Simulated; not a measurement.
# SiCu2Se4Cd, PBE +U with spin-orbit coupling: a self-consistent calculation at fixed positions

Program: an electronic-structure code (development build), plane waves with its own PAW datasets. The cell is a known structure type with other elements put in, then strained and with its atoms displaced. It was generated, and needn't be a real material.

## Input

Lengths are in Å, energies in eV and positions fractional. Keys for the starting density, mixing and convergence are left out.

```yaml
crystal:
  lattice:
    - [-0.035215, 5.562698, 0.051866]
    - [5.545741, -0.035215, -0.021646]
    - [2.776075, 2.713875, -5.285328]
  atoms:
    - { symbol: Si, position: [0.422051, 0.453839, 0.040444] }
    - { symbol: Cu, position: [0.253615, 0.737826, 0.501883], spin: 1, spin_axis: [0.42332, 0.41383, -0.80594] }
    - { symbol: Cu, position: [0.783959, 0.253779, 0.488474], spin: 1, spin_axis: [0.42332, 0.41383, -0.80594] }
    - { symbol: Se, position: [0.418289, 0.395813, 0.708308] }
    - { symbol: Se, position: [0.606511, 0.129752, 0.305074] }
    - { symbol: Se, position: [0.891213, 0.895605, 0.753039] }
    - { symbol: Se, position: [0.16509, 0.544271, 0.292131] }
    - { symbol: Cd, position: [0.960988, 0.017154, 0.983049] }
kpoints:
  mp_grid: { grid: [4, 4, 4], shift: [0.5, 0.0, 0.0] }
magnetization:
  noncollinear: true
  spin_orbit: true
scf:
  occupations: { method: fermi_dirac }
hamiltonian:
  pseudopotentials: { kind: paw_fr }
  xc: pbe
  hubbard:
    projectors: all-electron-ortho-atomic
    sites: [{ species: Cu, l: d, u_eff: 5.17 }]
basis:
  ecutwfc: 420
```

## Result

- Free energy: -44017.9890 eV per cell, -5502.2486 eV per atom (its zero depends on the PAW datasets)
- Energy extrapolated to zero smearing: -44017.9886 eV per cell
- Valence electrons: 126
- k-points at the start of the run: 64
- Spin: spinor wavefunctions, with every site's spin moment under 0.01 μB

Electrons near each atom are the smooth valence density's integral over a sphere (radii in Å: Si 1.40, Cu 1.40, Se 1.40, Cd 1.40). The spheres may overlap, only waves up to 11 Å⁻¹ are summed, and the values aren't ionic charges.

| Atom | Electrons |
|---|---|
| Si 1 | 3.78 |
| Cu 2 | 18.90 |
| Cu 3 | 19.34 |
| Se 4 | 15.24 |
| Se 5 | 15.36 |
| Se 6 | 15.66 |
| Se 7 | 15.66 |
| Cd 8 | 19.24 |

Eigenvalues of the Hubbard occupation matrices (spin and orbital together):

- Cu 2 3d: 0.98 0.98 0.99 0.99 0.99 0.99 0.99 0.99 0.99 0.99
- Cu 3 3d: 0.97 0.97 0.98 0.98 0.99 0.99 0.99 0.99 0.99 0.99

Long-wave Fourier components of the smooth valence density, as the integral over the cell of the density times exp(-iG·r), in electrons:

| h k l | d, Å | Re | Im |
|---|---|---|---|
| 0 0 1 | 5.300 | -26.5 | 1.02 |
| 1 0 0 | 4.963 | 12.5 | 1.28 |
| 0 1 1 | 4.929 | 11.9 | 8.90 |
| 0 1 0 | 4.898 | 9.08 | -8.62 |
| 1 0 1 | 4.888 | 11.3 | 10.1 |
| 1 -1 0 | 3.952 | -12.1 | 15.8 |
| 1 1 1 | 3.902 | -15.4 | 8.15 |
| 1 -1 -1 | 3.197 | 40.0 | -43.0 |
| 1 1 0 | 3.154 | 47.1 | 43.3 |
| 1 -1 1 | 3.140 | 53.5 | 41.8 |
| 1 1 2 | 3.131 | 32.7 | -37.9 |
| 1 0 -1 | 3.008 | 17.1 | 1.45 |
| 0 1 2 | 2.990 | 15.6 | 8.55 |
| 0 1 -1 | 2.969 | 22.3 | -3.08 |

This state isn't known to be the ground state.
